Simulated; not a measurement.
# AgSb, PBE with spin-orbit coupling: a self-consistent calculation at fixed positions

Program: an electronic-structure code (development build), plane waves with its own PAW datasets. The cell is a known structure type with other elements put in, at an estimated volume. It was generated, and needn't be a real material.

## Input

Lengths are in Å, energies in eV and positions fractional. Keys for the starting density, mixing and convergence are left out.

```yaml
crystal:
  lattice:
    - [3.688662, 0.0, 0.0]
    - [0.0, 3.688662, 0.0]
    - [0.0, 0.0, 3.688662]
  atoms:
    - { symbol: Ag, position: [0.0, 0.0, 0.0] }
    - { symbol: Sb, position: [0.5, 0.5, 0.5] }
kpoints:
  mp_grid: { grid: [5, 5, 5], shift: [0.5, 0.5, 0.5] }
magnetization:
  noncollinear: true
  spin_orbit: true
scf:
  occupations: { method: fermi_dirac, width: 0.1178 }
hamiltonian:
  pseudopotentials: { kind: paw_fr }
  xc: pbe
basis:
  ecutwfc: 420
```

## Result

- Free energy: -14079.3342 eV per cell, -7039.6671 eV per atom (its zero depends on the PAW datasets)
- Energy extrapolated to zero smearing: -14079.2981 eV per cell
- Valence electrons: 34
- k-points at the start of the run: 10
- Spin: spinor wavefunctions, with every site's spin moment under 0.01 μB

Electrons near each atom are the smooth valence density's integral over a sphere (radii in Å: Ag 1.40, Sb 1.40). The spheres may overlap, only waves up to 11 Å⁻¹ are summed, and the values aren't ionic charges.

| Atom | Electrons |
|---|---|
| Ag 1 | 17.89 |
| Sb 2 | 12.90 |

Long-wave Fourier components of the smooth valence density, as its integral over the cell times exp(-iG·r), in electrons:

| h k l | d, Å | Re | Im |
|---|---|---|---|
| 0 0 1 | 3.689 | 4.07 | 0.00 |
| 0 1 0 | 3.689 | 4.07 | 0.00 |
| 1 0 0 | 3.689 | 4.07 | 0.00 |
| 0 1 1 | 2.608 | 19.0 | 0.00 |
| 0 1 -1 | 2.608 | 19.0 | 0.00 |
| 1 0 1 | 2.608 | 19.0 | 0.00 |
| 1 0 -1 | 2.608 | 19.0 | 0.00 |
| 1 1 0 | 2.608 | 19.0 | 0.00 |
| 1 -1 0 | 2.608 | 19.0 | 0.00 |
| 1 1 1 | 2.130 | 2.78 | 0.00 |
| 1 1 -1 | 2.130 | 2.78 | 0.00 |
| 1 -1 1 | 2.130 | 2.78 | 0.00 |
| 1 -1 -1 | 2.130 | 2.78 | 0.00 |
| 0 0 2 | 1.844 | 12.8 | 0.00 |

This state isn't known to be the ground state.
